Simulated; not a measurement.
# AuF5Cu, RPBE +U with spin-orbit coupling: a self-consistent calculation at fixed positions

Program: an electronic-structure code (development build), plane waves with its own PAW datasets. The cell is strained, with displaced atoms. It was generated, and needn't be a real material.

## Input

Lengths are in Å, energies in eV and positions fractional. Keys for the starting density, mixing and convergence are left out.

```yaml
crystal:
  lattice:
    - [5.618568, -0.038284, -0.076142]
    - [-0.001802, 5.081585, 0.043205]
    - [-0.613893, -1.105857, 3.526487]
  atoms:
    - { symbol: Au, position: [0.003176, 0.970964, 0.984685] }
    - { symbol: F, position: [0.131033, 0.303941, 0.800271] }
    - { symbol: F, position: [0.872024, 0.715015, 0.180615] }
    - { symbol: F, position: [0.48981, 0.474265, 0.542572] }
    - { symbol: F, position: [0.691878, 0.154513, 0.847231] }
    - { symbol: F, position: [0.271721, 0.854644, 0.125874] }
    - { symbol: Cu, position: [0.521322, 0.536309, 0.031433], spin: 1, spin_axis: [-0.16386, -0.29517, 0.94129] }
kpoints:
  mp_grid: { grid: [3, 4, 5], shift: [0.0, 0.0, 0.0] }
magnetization:
  noncollinear: true
  spin_orbit: true
scf:
  occupations: { method: cold, width: 0.025 }
hamiltonian:
  pseudopotentials: { kind: paw_fr }
  xc: rpbe
  hubbard:
    projectors: all-electron-ortho-atomic
    sites: [{ species: Cu, l: d, u_eff: 6.04 }]
basis:
  ecutwfc: 420
```

## Result

- Free energy: -23875.8731 eV per cell, -3410.8390 eV per atom (its zero depends on the PAW datasets)
- Energy extrapolated to zero smearing: -23875.8731 eV per cell
- Valence electrons: 73
- k-points at the start of the run: 60
- Spin: spinor wavefunctions
- Total spin moment of the cell: about (-0.2, -0.3, 0.9) μB

Electrons near each atom are the smooth valence density's integral over a sphere (radii in Å: Au 1.40, F 0.96, Cu 1.40). The spheres may overlap, only waves up to 11 Å⁻¹ are summed, and the values aren't ionic charges. The spin moments are the program's own, under a smooth weight round each atom that overlaps its neighbours', so an atom can show some of a neighbour's spin and they needn't add up to the total.

| Atom | Electrons | Spin moment (x, y, z), μB |
|---|---|---|
| Au 1 | 18.66 | 0.00, 0.00, 0.01 |
| F 2 | 6.61 | 0.00, -0.01, 0.02 |
| F 3 | 6.75 | -0.01, -0.01, 0.03 |
| F 4 | 6.77 | -0.03, -0.06, 0.18 |
| F 5 | 6.68 | -0.01, -0.01, 0.03 |
| F 6 | 6.96 | 0.00, -0.01, 0.02 |
| Cu 7 | 18.67 | -0.13, -0.24, 0.76 |

Eigenvalues of the Hubbard occupation matrices (spin and orbital together):

- Cu 7 3d: 0.20 0.99 0.99 0.99 0.99 0.99 0.99 1.00 1.00 1.00

Long-wave Fourier components of the smooth valence density, as its integral over the cell times exp(-iG·r), in electrons:

| h k l | d, Å | Re | Im |
|---|---|---|---|
| 1 0 0 | 5.523 | -1.74 | 1.10 |
| 0 1 0 | 4.859 | -3.55 | 5.31 |
| 1 -1 0 | 3.763 | 29.7 | -3.06 |
| 1 1 0 | 3.543 | 29.9 | -0.57 |
| 0 0 1 | 3.527 | 33.8 | 0.82 |
| 0 1 -1 | 3.360 | -11.3 | 5.61 |
| 1 0 -1 | 3.258 | 4.62 | 0.08 |
| 1 1 -1 | 3.058 | 23.8 | -3.15 |
| 2 0 0 | 2.761 | 19.8 | -5.46 |
| 1 0 1 | 2.751 | 3.01 | 2.89 |
| 1 -1 1 | 2.714 | 4.24 | -3.38 |
| 0 1 1 | 2.524 | 19.5 | 8.11 |
| 2 -1 0 | 2.466 | -0.28 | -1.37 |
| 1 -1 -1 | 2.453 | 23.0 | -0.09 |

This state isn't known to be the ground state.
